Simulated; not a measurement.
# La4Bi4, a composed functional: a self-consistent calculation at fixed positions

Program: an electronic-structure code (development build), plane waves with its own PAW datasets. The cell is a crystal's, with a point defect. It was generated, and needn't be a real material.

## Input

Lengths are in Å, energies in eV and positions fractional. Keys for the starting density, mixing and convergence are left out.

```yaml
crystal:
  lattice:
    - [-3.332869, 6.794604, 3.422137]
    - [3.199343, -3.374383, 6.664909]
    - [3.285915, 3.391251, -0.034852]
  atoms:
    - { symbol: La, position: [0.964608, 0.982271, 0.991876] }
    - { symbol: La, position: [0.007621, 0.466125, 0.529928] }
    - { symbol: La, position: [0.525096, 0.779133, 0.778104] }
    - { symbol: Bi, position: [0.488546, 0.282, 0.240162] }
    - { symbol: Bi, position: [0.293919, 0.397306, 0.770585] }
    - { symbol: Bi, position: [0.190355, 0.842098, 0.386014] }
    - { symbol: Bi, position: [0.718247, 0.140565, 0.631138] }
    - { symbol: La, position: [0.745026, 0.59967, 0.120801] }
kpoints:
  mp_grid: { grid: [1, 1, 2], shift: [0, 0, 0] }
magnetization:
  spin_polarized: false
scf:
  occupations: { method: fermi_dirac, width: 0.0381 }
hamiltonian:
  pseudopotentials: { kind: paw }
  xc: { exchange: pbe, correlation: pbe, exx: { coeff: 0.224 } }
basis:
  ecutwfc: 420
```

## Result

The hybrid ran on the mesh above. Its free energy and density were then corrected to a 3×3×4 mesh, by adding the change that a PBE run showed between the two meshes.

- Free energy: -74602.0213 eV per cell, -9325.2527 eV per atom (its zero depends on the PAW datasets)
- Valence electrons: 104
- k-points at the start of the run: 2
- Spin: not polarised

Electrons near each atom are the smooth valence density's integral over a sphere (radii in Å: La 1.40, Bi 1.40). The spheres may overlap, only waves up to 11 Å⁻¹ are summed, and the values aren't ionic charges.

| Atom | Electrons |
|---|---|
| La 1 | 8.13 |
| La 2 | 8.22 |
| La 3 | 8.16 |
| Bi 4 | 12.87 |
| Bi 5 | 12.98 |
| Bi 6 | 12.93 |
| Bi 7 | 12.97 |
| La 8 | 8.35 |

Long-wave Fourier components of the smooth valence density, as its integral over the cell times exp(-iG·r), in electrons:

| h k l | d, Å | Re | Im |
|---|---|---|---|
| 0 1 0 | 8.021 | -3.17 | -6.85 |
| 1 0 0 | 7.810 | -6.05 | -1.04 |
| 1 -1 0 | 6.098 | -0.02 | -4.19 |
| 1 1 0 | 5.200 | 9.41 | 17.7 |
| 1 0 1 | 4.540 | -5.51 | 4.86 |
| 0 0 1 | 4.496 | -7.71 | 4.34 |
| 1 -1 1 | 4.079 | -8.51 | -0.78 |
| 0 2 0 | 4.010 | -5.16 | 13.4 |
| 0 1 1 | 3.955 | 2.71 | 1.32 |
| 2 0 0 | 3.905 | -4.96 | -4.37 |
| 0 1 -1 | 3.889 | -6.24 | 4.27 |
| 1 1 1 | 3.834 | -8.36 | -10.5 |
| 1 -2 0 | 3.821 | -9.57 | 1.16 |
| 2 -1 0 | 3.752 | -8.67 | -5.43 |

This state isn't known to be the ground state.
